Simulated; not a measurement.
# AlPO4, r2SCANh: a self-consistent calculation at fixed positions

Program: an electronic-structure code (development build), plane waves with its own PAW datasets. The cell is strained, with displaced atoms. It was generated, and needn't be a real material.

## Input

Lengths are in Å, energies in eV and positions fractional. Keys for the starting density, mixing and convergence are left out.

```yaml
crystal:
  lattice:
    - [3.816684, 0.035844, -0.038831]
    - [0.023404, 2.542776, 0.064781]
    - [0.141281, 0.105935, 4.064727]
  atoms:
    - { symbol: Al, position: [0.004071, 0.025993, 0.990752] }
    - { symbol: P, position: [0.505212, 0.510746, 0.519271] }
    - { symbol: O, position: [0.683128, 0.026764, 0.316853] }
    - { symbol: O, position: [0.322319, 0.002593, 0.670919] }
    - { symbol: O, position: [0.78364, 0.577377, 0.804299] }
    - { symbol: O, position: [0.231811, 0.543398, 0.189076] }
kpoints:
  mp_grid: { grid: [3, 4, 3], shift: [0, 0, 0] }
magnetization:
  spin_polarized: false
scf:
  occupations: { method: fermi_dirac, width: 0.0117 }
hamiltonian:
  pseudopotentials: { kind: paw }
  xc: r2scanh
basis:
  ecutwfc: 500
```

## Result

The hybrid ran on the mesh above. Its free energy and density were then corrected to a 5×7×5 mesh, by adding the change that an r2SCAN run showed between the two meshes.

- Free energy: -3574.7321 eV per cell, -595.7887 eV per atom (its zero depends on the PAW datasets)
- Valence electrons: 32
- k-points at the start of the run: 19
- Spin: not polarised

Electrons near each atom are the smooth valence density's integral over a sphere (radii in Å: Al 1.40, P 1.39, O 0.95). The spheres may overlap, only waves up to 11 Å⁻¹ are summed, and the values aren't ionic charges.

| Atom | Electrons |
|---|---|
| Al 1 | 6.49 |
| P 2 | 10.58 |
| O 3 | 6.23 |
| O 4 | 6.36 |
| O 5 | 6.23 |
| O 6 | 6.14 |

Long-wave Fourier components of the smooth valence density, as the integral over the cell of the density times exp(-iG·r), in electrons:

| h k l | d, Å | Re | Im |
|---|---|---|---|
| 0 0 1 | 4.062 | -2.17 | 0.17 |
| 1 0 0 | 3.815 | -3.87 | 0.04 |
| 1 0 1 | 2.815 | 2.62 | 0.17 |
| 1 0 -1 | 2.748 | 4.69 | -0.23 |
| 0 1 0 | 2.540 | -0.16 | 2.29 |
| 0 1 1 | 2.205 | -6.05 | 1.23 |
| 1 1 0 | 2.131 | -3.58 | 0.94 |
| 0 1 -1 | 2.106 | -3.63 | 1.03 |
| 1 -1 0 | 2.098 | -3.22 | -0.41 |
| 0 0 2 | 2.031 | -8.32 | -0.60 |
| 1 1 1 | 1.933 | 10.2 | -2.31 |
| 2 0 0 | 1.908 | -9.09 | 0.68 |
| 1 -1 -1 | 1.887 | -8.93 | -1.87 |
| 1 1 -1 | 1.845 | -9.15 | 3.06 |

This state isn't known to be the ground state.
